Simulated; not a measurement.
# PdTe2, a composed functional: a self-consistent calculation at fixed positions

Program: an electronic-structure code (development build), plane waves with its own PAW datasets. The cell is disordered. It was generated, and needn't be a real material.

## Input

Lengths are in Å, energies in eV and positions fractional. Keys for the starting density, mixing and convergence are left out.

```yaml
crystal:
  lattice:
    - [3.869822, -0.160511, 0.058232]
    - [0.695767, 4.264762, 0.259944]
    - [-1.026987, -0.972926, 4.694398]
  atoms:
    - { symbol: Pd, position: [0.708568, 0.172931, 0.423067] }
    - { symbol: Te, position: [0.285339, 0.288463, 0.895233] }
    - { symbol: Te, position: [0.232734, 0.696434, 0.459584] }
kpoints:
  mp_grid: { grid: [5, 4, 4], shift: [0.5, 0.0, 0.5] }
magnetization:
  spin_polarized: false
scf:
  occupations: { method: fermi_dirac, width: 0.0199 }
  lower_state_search: "off"
hamiltonian:
  pseudopotentials: { kind: paw }
  xc: { exchange: pbe, correlation: pbe }
basis:
  ecutwfc: 420
```

## Result

- Free energy: -20932.5138 eV per cell, -6977.5046 eV per atom (its zero depends on the PAW datasets)
- Energy extrapolated to zero smearing: -20932.5121 eV per cell
- Valence electrons: 50
- k-points at the start of the run: 40
- Spin: not polarised

Electrons near each atom are the smooth valence density's integral over a sphere (radii in Å: Pd 1.40, Te 1.40). The spheres may overlap, only waves up to 11 Å⁻¹ are summed, and the values aren't ionic charges.

| Atom | Electrons |
|---|---|
| Pd 1 | 17.22 |
| Te 2 | 14.01 |
| Te 3 | 14.04 |

Long-wave Fourier components of the smooth valence density, as its integral over the cell times exp(-iG·r), in electrons:

| h k l | d, Å | Re | Im |
|---|---|---|---|
| 0 0 1 | 4.760 | -15.4 | -2.43 |
| 0 1 0 | 4.247 | -0.08 | -13.0 |
| 1 0 0 | 3.789 | -4.74 | -8.69 |
| 0 1 -1 | 3.441 | -7.32 | -4.00 |
| 1 0 -1 | 3.245 | -8.95 | -8.54 |
| 1 1 0 | 2.966 | 8.56 | 15.9 |
| 0 1 1 | 2.953 | -0.59 | -9.55 |
| 1 1 -1 | 2.841 | -23.3 | 3.41 |
| 1 0 1 | 2.746 | 7.91 | -7.71 |
| 1 -1 0 | 2.707 | -10.2 | 4.45 |
| 0 0 2 | 2.380 | 13.7 | 18.5 |
| 1 -1 -1 | 2.377 | 19.6 | -13.9 |
| 1 -1 1 | 2.329 | 21.6 | 7.04 |
| 1 1 1 | 2.284 | -15.3 | -14.3 |

This state isn't known to be the ground state.
